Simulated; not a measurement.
# Ta2O5, r2SCAN with spin-orbit coupling: a self-consistent calculation at fixed positions

Program: an electronic-structure code (development build), plane waves with its own PAW datasets. The cell is strained, with displaced atoms. It was generated, and needn't be a real material.

## Input

Lengths are in Å, energies in eV and positions fractional. Keys for the starting density, mixing and convergence are left out.

```yaml
crystal:
  lattice:
    - [2.5825711, 2.32030644, -0.00155167]
    - [2.5877852, -2.3261043, 0.0001355]
    - [1.81053807, -3.212e-05, -5.50441129]
  atoms:
    - { symbol: Ta, position: [0.19338914, 0.21917137, 0.73327687] }
    - { symbol: Ta, position: [0.73734957, 0.76900687, 0.28504905] }
    - { symbol: O, position: [0.3609792, 0.01325307, 0.06176339] }
    - { symbol: O, position: [0.95776368, 0.65908522, 0.93736452] }
    - { symbol: O, position: [0.76216895, 0.43126381, 0.66901556] }
    - { symbol: O, position: [0.56416463, 0.2482887, 0.32208993] }
    - { symbol: O, position: [0.19061886, 0.7789146, 0.50143149] }
kpoints:
  mp_grid: { grid: [5, 5, 3], shift: [0.0, 0.5, 0.5] }
magnetization:
  noncollinear: true
  spin_orbit: true
scf:
  occupations: { method: fermi_dirac }
hamiltonian:
  pseudopotentials: { kind: paw_fr }
  xc: r2scan
basis:
  ecutwfc: 500
```

## Result

- Free energy: -22684.9768 eV per cell, -3240.7110 eV per atom (its zero depends on the PAW datasets)
- Energy extrapolated to zero smearing: -22684.9763 eV per cell
- Valence electrons: 56
- k-points at the start of the run: 38
- Spin: spinor wavefunctions, with every site's spin moment under 0.01 μB

Electrons near each atom are the smooth valence density's integral over a sphere (radii in Å: Ta 1.40, O 0.95). The spheres may overlap, only waves up to 11 Å⁻¹ are summed, and the values aren't ionic charges.

| Atom | Electrons |
|---|---|
| Ta 1 | 12.14 |
| Ta 2 | 12.17 |
| O 3 | 5.81 |
| O 4 | 5.81 |
| O 5 | 6.10 |
| O 6 | 6.06 |
| O 7 | 5.93 |

Long-wave Fourier components of the smooth valence density, as its integral over the cell times exp(-iG·r), in electrons:

| h k l | d, Å | Re | Im |
|---|---|---|---|
| 0 0 1 | 5.504 | -3.52 | 0.10 |
| 0 1 0 | 3.379 | 0.98 | 1.66 |
| 1 0 0 | 3.371 | 1.13 | 0.16 |
| 0 1 1 | 3.203 | 12.0 | -5.07 |
| 1 0 1 | 3.198 | 10.1 | 8.27 |
| 0 0 2 | 2.752 | -5.40 | 0.98 |
| 0 1 -1 | 2.638 | -4.49 | 6.29 |
| 1 0 -1 | 2.633 | -5.69 | -10.2 |
| 1 1 1 | 2.560 | -1.72 | 0.00 |
| 1 1 0 | 2.455 | -8.07 | -1.89 |
| 0 1 2 | 2.401 | -1.66 | 8.37 |
| 1 0 2 | 2.400 | -0.93 | -7.23 |
| 1 -1 0 | 2.323 | -0.65 | -13.5 |
| 1 1 2 | 2.207 | -3.53 | 1.07 |

This state isn't known to be the ground state.
